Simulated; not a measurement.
# Ge3Sm, PBE: a self-consistent calculation at fixed positions

Program: an electronic-structure code (development build), plane waves with its own PAW datasets. The cell is a known structure type with other elements put in, then strained and with its atoms displaced. It was generated, and needn't be a real material.

## Input

Lengths are in Å, energies in eV and positions fractional. Keys for the starting density, mixing and convergence are left out.

```yaml
crystal:
  lattice:
    - [4.18114, 0.018193, 0.014621]
    - [0.018193, 4.312068, -0.035801]
    - [0.014621, -0.035801, 4.32291]
  atoms:
    - { symbol: Ge, position: [0.071127, 0.473598, 0.49538] }
    - { symbol: Ge, position: [0.494066, 0.966381, 0.494084] }
    - { symbol: Ge, position: [0.495832, 0.502133, 0.972086] }
    - { symbol: Sm, position: [0.012291, 0.985194, 0.988975] }
kpoints:
  mp_grid: { grid: [4, 4, 4], shift: [0.5, 0.0, 0.0] }
magnetization:
  spin_polarized: false
scf:
  occupations: { method: fermi_dirac }
  lower_state_search: "off"
hamiltonian:
  pseudopotentials: { kind: paw }
  xc: pbe
basis:
  ecutwfc: 420
```

## Result

- Free energy: -21127.1047 eV per cell, -5281.7762 eV per atom (its zero depends on the PAW datasets)
- Energy extrapolated to zero smearing: -21126.7900 eV per cell
- Valence electrons: 58
- k-points at the start of the run: 32
- Spin: not polarised

Electrons near each atom are the smooth valence density's integral over a sphere (radii in Å: Ge 1.40, Sm 1.40). The spheres may overlap, only waves up to 11 Å⁻¹ are summed, and the values aren't ionic charges.

| Atom | Electrons |
|---|---|
| Ge 1 | 12.90 |
| Ge 2 | 12.90 |
| Ge 3 | 12.90 |
| Sm 4 | 13.87 |

Long-wave Fourier components of the smooth valence density, as its integral over the cell times exp(-iG·r), in electrons:

| h k l | d, Å | Re | Im |
|---|---|---|---|
| 0 0 1 | 4.322 | -0.07 | 2.04 |
| 0 1 0 | 4.311 | -0.04 | 1.73 |
| 1 0 0 | 4.181 | -1.12 | -6.45 |
| 0 1 -1 | 3.078 | -0.74 | 1.69 |
| 0 1 1 | 3.027 | -0.91 | -0.66 |
| 1 0 1 | 3.016 | -0.05 | 2.63 |
| 1 1 0 | 3.014 | -0.37 | 0.54 |
| 1 0 -1 | 2.995 | 0.01 | 4.57 |
| 1 -1 0 | 2.989 | 0.68 | 6.11 |
| 1 1 -1 | 2.480 | 31.9 | -2.58 |
| 1 -1 1 | 2.477 | 30.9 | -4.76 |
| 1 1 1 | 2.465 | 31.6 | 2.46 |
| 1 -1 -1 | 2.439 | 30.0 | -9.60 |
| 0 0 2 | 2.161 | 28.3 | 4.50 |

This state isn't known to be the ground state.
